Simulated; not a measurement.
# Si2P, r2SCAN: a self-consistent calculation at fixed positions

Program: an electronic-structure code (development build), plane waves with its own PAW datasets. The cell is a known structure type with other elements put in, at an estimated volume, with no exact symmetry. It was generated, and needn't be a real material.

## Input

Lengths are in Å, energies in eV and positions fractional. Keys for the starting density, mixing and convergence are left out.

```yaml
crystal:
  lattice:
    - [-0.01721489, 3.32435382, 0.01056987]
    - [3.2039767, -0.01712711, 0.01555313]
    - [1.5742949, 1.64070773, -4.01833532]
  atoms:
    - { symbol: Si, position: [0.357348, 0.339595, 0.325385] }
    - { symbol: Si, position: [0.670793, 0.655539, 0.664788] }
    - { symbol: P, position: [0.026171, 0.032905, 0.958895] }
kpoints:
  mp_grid: { grid: [6, 6, 5], shift: [0.5, 0.0, 0.5] }
magnetization:
  spin_polarized: false
scf:
  occupations: { method: fermi_dirac, width: 0.0461 }
  lower_state_search: "off"
hamiltonian:
  pseudopotentials: { kind: paw }
  xc: r2scan
basis:
  ecutwfc: 500
```

## Result

- Free energy: -2035.1068 eV per cell, -678.3689 eV per atom (its zero depends on the PAW datasets)
- Energy extrapolated to zero smearing: -2035.1021 eV per cell
- Valence electrons: 13
- k-points at the start of the run: 90
- Spin: not polarised

Electrons near each atom are the smooth valence density's integral over a sphere (radii in Å: Si 1.40, P 1.39). The spheres may overlap, only waves up to 11 Å⁻¹ are summed, and the values aren't ionic charges.

| Atom | Electrons |
|---|---|
| Si 1 | 3.33 |
| Si 2 | 3.41 |
| P 3 | 4.64 |

Long-wave Fourier components of the smooth valence density, as its integral over the cell times exp(-iG·r), in electrons:

| h k l | d, Å | Re | Im |
|---|---|---|---|
| 0 0 1 | 4.031 | 0.84 | 0.66 |
| 1 0 0 | 3.080 | 0.60 | -0.19 |
| 1 0 1 | 3.066 | 0.83 | 0.23 |
| 0 1 0 | 2.987 | 0.58 | -0.38 |
| 0 1 1 | 2.967 | 0.77 | 0.04 |
| 1 -1 0 | 2.319 | 1.36 | -0.03 |
| 1 1 1 | 2.295 | 1.23 | -0.10 |
| 1 0 -1 | 2.096 | 0.53 | -0.20 |
| 1 0 2 | 2.083 | 0.48 | 0.15 |
| 0 1 -1 | 2.069 | 0.44 | -0.17 |
| 0 1 2 | 2.049 | 0.39 | 0.12 |
| 0 0 2 | 2.016 | 0.31 | 0.17 |
| 1 -1 1 | 2.012 | 0.29 | 0.10 |
| 1 -1 -1 | 2.008 | 0.30 | -0.07 |

This state isn't known to be the ground state.
